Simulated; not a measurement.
# P2O2Ir2, r2SCAN with spin-orbit coupling: a self-consistent calculation at fixed positions

Program: an electronic-structure code (development build), plane waves with its own PAW datasets. The cell is a known structure type with other elements put in, at an estimated volume. It was generated, and needn't be a real material.

## Input

Lengths are in Å, energies in eV and positions fractional. Keys for the starting density, mixing and convergence are left out.

```yaml
crystal:
  lattice:
    - [3.436038, 0.0, 0.0]
    - [0.0, 3.163841, 0.0]
    - [0.0, 0.0, 7.738571]
  atoms:
    - { symbol: P, position: [0.25, 0.75, 0.1108] }
    - { symbol: P, position: [0.75, 0.25, 0.8892] }
    - { symbol: O, position: [0.25, 0.25, 0.945] }
    - { symbol: O, position: [0.75, 0.75, 0.055] }
    - { symbol: Ir, position: [0.25, 0.25, 0.328], spin: 1, spin_axis: [0.41023, 0.69536, 0.59007] }
    - { symbol: Ir, position: [0.75, 0.75, 0.672], spin: 1, spin_axis: [0.41023, 0.69536, 0.59007] }
kpoints:
  mp_grid: { grid: [5, 6, 3], shift: [0.0, 0.0, 0.0] }
magnetization:
  noncollinear: true
  spin_orbit: true
scf:
  occupations: { method: fermi_dirac }
hamiltonian:
  pseudopotentials: { kind: paw_fr }
  xc: r2scan
basis:
  ecutwfc: 500
```

## Result

- Free energy: -26495.3629 eV per cell, -4415.8938 eV per atom (its zero depends on the PAW datasets)
- Energy extrapolated to zero smearing: -26495.3128 eV per cell
- Valence electrons: 56
- k-points at the start of the run: 46
- Spin: spinor wavefunctions
- Total spin moment of the cell: about (0.1, 0.1, 0.1) μB

Electrons near each atom are the smooth valence density's integral over a sphere (radii in Å: P 1.39, O 0.95, Ir 1.40). The spheres may overlap, only waves up to 11 Å⁻¹ are summed, and the values aren't ionic charges. The spin moments are the program's own, under a smooth weight round each atom that overlaps its neighbours', so an atom can show some of a neighbour's spin and they needn't add up to the total.

| Atom | Electrons | Spin moment (x, y, z), μB |
|---|---|---|
| P 1 | 6.07 | 0.00, 0.00, 0.00 |
| P 2 | 6.07 | 0.00, 0.00, 0.00 |
| O 3 | 5.90 | 0.00, 0.00, 0.00 |
| O 4 | 5.90 | 0.00, 0.00, 0.00 |
| Ir 5 | 15.83 | 0.02, 0.03, 0.03 |
| Ir 6 | 15.83 | 0.02, 0.03, 0.03 |

Long-wave Fourier components of the smooth valence density, as its integral over the cell times exp(-iG·r), in electrons:

| h k l | d, Å | Re | Im |
|---|---|---|---|
| 0 0 1 | 7.739 | 2.43 | 0.00 |
| 0 0 2 | 3.869 | -5.63 | 0.00 |
| 1 0 1 | 3.140 | -17.7 | 0.00 |
| 1 0 -1 | 3.140 | 17.7 | 0.00 |
| 0 1 1 | 2.929 | -12.3 | 0.00 |
| 0 1 -1 | 2.929 | 12.3 | 0.00 |
| 0 0 3 | 2.579 | 19.4 | 0.00 |
| 1 0 2 | 2.569 | 16.4 | 0.00 |
| 1 0 -2 | 2.569 | -16.4 | 0.00 |
| 0 1 2 | 2.449 | 19.5 | 0.00 |
| 0 1 -2 | 2.449 | -19.5 | 0.00 |
| 1 1 0 | 2.328 | -20.3 | 0.00 |
| 1 -1 0 | 2.328 | 20.3 | 0.00 |
| 1 1 1 | 2.229 | 0.77 | 0.00 |

This state isn't known to be the ground state.
